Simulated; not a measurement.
# BaMg2C2Si2, a composed functional: a self-consistent calculation at fixed positions

Program: an electronic-structure code (development build), plane waves with its own PAW datasets. The cell is a known structure type with other elements put in, at an estimated volume. It was generated, and needn't be a real material.

## Input

Lengths are in Å, energies in eV and positions fractional. Keys for the starting density, mixing and convergence are left out.

```yaml
crystal:
  lattice:
    - [2.229377, 3.86139, 0.0]
    - [-2.229377, 3.86139, 0.0]
    - [-2.229377, 1.287127, 8.457802]
  atoms:
    - { symbol: Ba, position: [0.0, 0.0, 0.0] }
    - { symbol: Mg, position: [0.86439, 0.27122, 0.59317] }
    - { symbol: Mg, position: [0.13561, 0.72878, 0.40683] }
    - { symbol: C, position: [0.42941, 0.14118, 0.28823] }
    - { symbol: C, position: [0.57059, 0.85882, 0.71177] }
    - { symbol: Si, position: [0.7579, 0.4842, 0.2737] }
    - { symbol: Si, position: [0.2421, 0.5158, 0.7263] }
kpoints:
  mp_grid: { grid: [5, 5, 2], shift: [0.0, 0.0, 0.5] }
magnetization:
  spin_polarized: false
scf:
  occupations: { method: methfessel_paxton, width: 0.0769 }
  lower_state_search: "off"
hamiltonian:
  pseudopotentials: { kind: paw }
  xc: { exchange: rpbe, correlation: vwn5 }
basis:
  ecutwfc: 420
```

## Result

- Free energy: -11716.8368 eV per cell, -1673.8338 eV per atom (its zero depends on the PAW datasets)
- Energy extrapolated to zero smearing: -11716.8358 eV per cell
- Valence electrons: 46
- k-points at the start of the run: 15
- Spin: not polarised

Electrons near each atom are the smooth valence density's integral over a sphere (radii in Å: Ba 1.40, Mg 1.40, C 1.06, Si 1.40). The spheres may overlap, only waves up to 11 Å⁻¹ are summed, and the values aren't ionic charges.

| Atom | Electrons |
|---|---|
| Ba 1 | 7.39 |
| Mg 2 | 8.91 |
| Mg 3 | 8.91 |
| C 4 | 3.25 |
| C 5 | 3.25 |
| Si 6 | 3.13 |
| Si 7 | 3.13 |

Long-wave Fourier components of the smooth valence density, as its integral over the cell times exp(-iG·r), in electrons:

| h k l | d, Å | Re | Im |
|---|---|---|---|
| 0 0 1 | 8.458 | -10.0 | 0.00 |
| 0 0 2 | 4.229 | 2.29 | 0.00 |
| 0 1 1 | 3.817 | 9.98 | 0.00 |
| 1 0 0 | 3.817 | 9.97 | 0.00 |
| 1 1 0 | 3.817 | 9.97 | 0.00 |
| 0 1 0 | 3.694 | 2.74 | 0.00 |
| 1 0 -1 | 3.694 | 2.73 | 0.00 |
| 1 1 1 | 3.694 | 2.73 | 0.00 |
| 0 1 2 | 3.298 | -8.42 | 0.00 |
| 1 0 1 | 3.298 | -8.42 | 0.00 |
| 1 1 -1 | 3.298 | -8.42 | 0.00 |
| 0 1 -1 | 3.073 | 0.85 | 0.00 |
| 1 0 -2 | 3.073 | 0.86 | 0.00 |
| 1 1 2 | 3.073 | 0.86 | 0.00 |

This state isn't known to be the ground state.
